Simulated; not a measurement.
# V2F6, r2SCAN +U with spin-orbit coupling: a self-consistent calculation at fixed positions

Program: an electronic-structure code (development build), plane waves with its own PAW datasets. The cell matches entry 1000468 of the Crystallography Open Database, at 0.973 times its volume per atom.

## Input

Lengths are in Å, energies in eV and positions fractional. Keys for the starting density, mixing and convergence are left out.

```yaml
crystal:
  lattice:
    - [5.121078, 0.0, 0.0]
    - [-2.560539, 4.434984, 0.0]
    - [-2.560539, 1.478325, 4.438661]
  atoms:
    - { symbol: V, position: [0.0, 0.0, 0.0], spin: 2, spin_axis: [-0.48011, 0.27719, 0.83226] }
    - { symbol: V, position: [0.5, 0.5, 0.5], spin: -2, spin_axis: [-0.48011, 0.27719, 0.83226] }
    - { symbol: F, position: [0.6501, 0.75, 0.75] }
    - { symbol: F, position: [0.25, 0.1501, 0.75] }
    - { symbol: F, position: [0.8499, 0.3499, 0.75] }
    - { symbol: F, position: [0.3499, 0.25, 0.25] }
    - { symbol: F, position: [0.75, 0.8499, 0.25] }
    - { symbol: F, position: [0.1501, 0.6501, 0.25] }
kpoints:
  mp_grid: { grid: [4, 4, 4], shift: [0.0, 0.0, 0.5] }
magnetization:
  noncollinear: true
  spin_orbit: true
scf:
  occupations: { method: fermi_dirac }
hamiltonian:
  pseudopotentials: { kind: paw_fr }
  xc: r2scan
  hubbard:
    projectors: all-electron-ortho-atomic
    sites: [{ species: V, l: d, u_eff: 4.28 }]
basis:
  ecutwfc: 500
```

## Result

- Free energy: -10695.4968 eV per cell, -1336.9371 eV per atom (its zero depends on the PAW datasets)
- Energy extrapolated to zero smearing: -10695.4968 eV per cell
- Valence electrons: 68
- k-points at the start of the run: 32
- Spin: spinor wavefunctions
- Total spin moment of the cell: about (0.0, 0.0, 0.0) μB

Electrons near each atom are the smooth valence density's integral over a sphere (radii in Å: V 1.40, F 0.96). The spheres may overlap, only waves up to 11 Å⁻¹ are summed, and the values aren't ionic charges. The spin moments are the program's own, under a smooth weight round each atom that overlaps its neighbours', so an atom can show some of a neighbour's spin and they needn't add up to the total.

| Atom | Electrons | Spin moment (x, y, z), μB |
|---|---|---|
| V 1 | 12.95 | -0.82, 0.47, 1.42 |
| V 2 | 12.95 | 0.82, -0.47, -1.42 |
| F 3 | 6.82 | 0.00, 0.00, 0.00 |
| F 4 | 6.82 | 0.00, 0.00, 0.00 |
| F 5 | 6.82 | 0.00, 0.00, 0.00 |
| F 6 | 6.82 | 0.00, 0.00, 0.00 |
| F 7 | 6.82 | 0.00, 0.00, 0.00 |
| F 8 | 6.82 | 0.00, 0.00, 0.00 |

Eigenvalues of the Hubbard occupation matrices (spin and orbital together):

- V 1 3d: 0.06 0.06 0.07 0.09 0.16 0.16 0.18 0.18 0.99 0.99
- V 2 3d: 0.06 0.06 0.07 0.09 0.16 0.16 0.18 0.18 0.99 0.99

Long-wave Fourier components of the smooth valence density, as its integral over the cell times exp(-iG·r), in electrons:

| h k l | d, Å | Re | Im |
|---|---|---|---|
| 1 0 -1 | 3.691 | 25.7 | 0.00 |
| 1 -1 0 | 3.691 | 25.7 | 0.00 |
| 0 1 1 | 3.691 | 25.7 | 0.00 |
| 0 1 -1 | 2.662 | 8.65 | 0.00 |
| 1 0 1 | 2.662 | 8.65 | 0.00 |
| 1 -1 -2 | 2.662 | 8.65 | 0.00 |
| 1 1 0 | 2.561 | 1.31 | 0.00 |
| 1 -2 -1 | 2.561 | 1.31 | 0.00 |
| 2 -1 -1 | 2.561 | 1.31 | 0.00 |
| 0 0 2 | 2.219 | -13.8 | 0.00 |
| 1 -2 0 | 2.218 | 18.9 | 0.00 |
| 1 1 -1 | 2.218 | -18.9 | 0.00 |
| 2 -1 0 | 2.218 | -18.9 | 0.00 |
| 2 -1 -2 | 2.218 | 18.9 | 0.00 |

This state isn't known to be the ground state.
